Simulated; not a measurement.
# Ca2Mg4Bi4, a composed functional: a self-consistent calculation at fixed positions

Program: an electronic-structure code (development build), plane waves with its own PAW datasets. The cell is strained, with displaced atoms. It was generated, and needn't be a real material.

## Input

Lengths are in Å, energies in eV and positions fractional. Keys for the starting density, mixing and convergence are left out.

```yaml
crystal:
  lattice:
    - [7.032777, 3.994773, -0.028499]
    - [-2.369009, 4.037641, -0.003131]
    - [4.680348, -0.039152, 7.574973]
  atoms:
    - { symbol: Ca, position: [0.013118, 0.012841, 0.985502] }
    - { symbol: Ca, position: [0.486264, 0.497792, 0.01334] }
    - { symbol: Mg, position: [0.348117, 0.346813, 0.642582] }
    - { symbol: Mg, position: [0.841199, 0.839568, 0.632744] }
    - { symbol: Mg, position: [0.126133, 0.207759, 0.379736] }
    - { symbol: Mg, position: [0.646503, 0.69628, 0.369708] }
    - { symbol: Bi, position: [0.047604, 0.619235, 0.268422] }
    - { symbol: Bi, position: [0.560387, 0.094858, 0.252065] }
    - { symbol: Bi, position: [0.464341, 0.897025, 0.753458] }
    - { symbol: Bi, position: [0.954079, 0.411358, 0.778059] }
kpoints:
  mp_grid: { grid: [3, 4, 3], shift: [0.0, 0.0, 0.0] }
magnetization:
  spin_polarized: false
scf:
  occupations: { method: fermi_dirac }
  lower_state_search: "off"
hamiltonian:
  pseudopotentials: { kind: paw }
  xc: { exchange: { b88: 0.72, pbe: 0.28 }, correlation: pbe }
basis:
  ecutwfc: 420
```

## Result

- Free energy: -61061.4813 eV per cell, -6106.1481 eV per atom (its zero depends on the PAW datasets)
- Energy extrapolated to zero smearing: -61061.4791 eV per cell
- Valence electrons: 120
- k-points at the start of the run: 19
- Spin: not polarised

Electrons near each atom are the smooth valence density's integral over a sphere (radii in Å: Ca 1.40, Mg 1.40, Bi 1.40). The spheres may overlap, only waves up to 11 Å⁻¹ are summed, and the values aren't ionic charges.

| Atom | Electrons |
|---|---|
| Ca 1 | 8.42 |
| Ca 2 | 8.39 |
| Mg 3 | 8.93 |
| Mg 4 | 8.95 |
| Mg 5 | 8.96 |
| Mg 6 | 8.98 |
| Bi 7 | 13.15 |
| Bi 8 | 13.09 |
| Bi 9 | 13.14 |
| Bi 10 | 13.09 |

Long-wave Fourier components of the smooth valence density, as its integral over the cell times exp(-iG·r), in electrons:

| h k l | d, Å | Re | Im |
|---|---|---|---|
| 0 0 1 | 7.588 | -6.54 | 0.90 |
| 1 0 0 | 7.158 | 0.69 | 1.37 |
| 1 0 1 | 7.116 | 0.99 | -1.14 |
| 0 1 -1 | 4.475 | -1.13 | -2.19 |
| 0 1 0 | 4.471 | -0.39 | 1.51 |
| 1 0 -1 | 4.302 | -1.39 | -1.02 |
| 1 0 2 | 4.275 | 1.36 | 6.12 |
| 1 -1 1 | 4.076 | -16.7 | -0.76 |
| 2 0 1 | 4.044 | -25.6 | 2.49 |
| 1 1 0 | 4.027 | -25.4 | 2.64 |
| 0 0 2 | 3.794 | -28.2 | 6.70 |
| 1 -1 0 | 3.594 | 6.14 | 6.63 |
| 1 -1 2 | 3.587 | 38.6 | -6.49 |
| 2 0 0 | 3.579 | 35.8 | -3.37 |

This state isn't known to be the ground state.
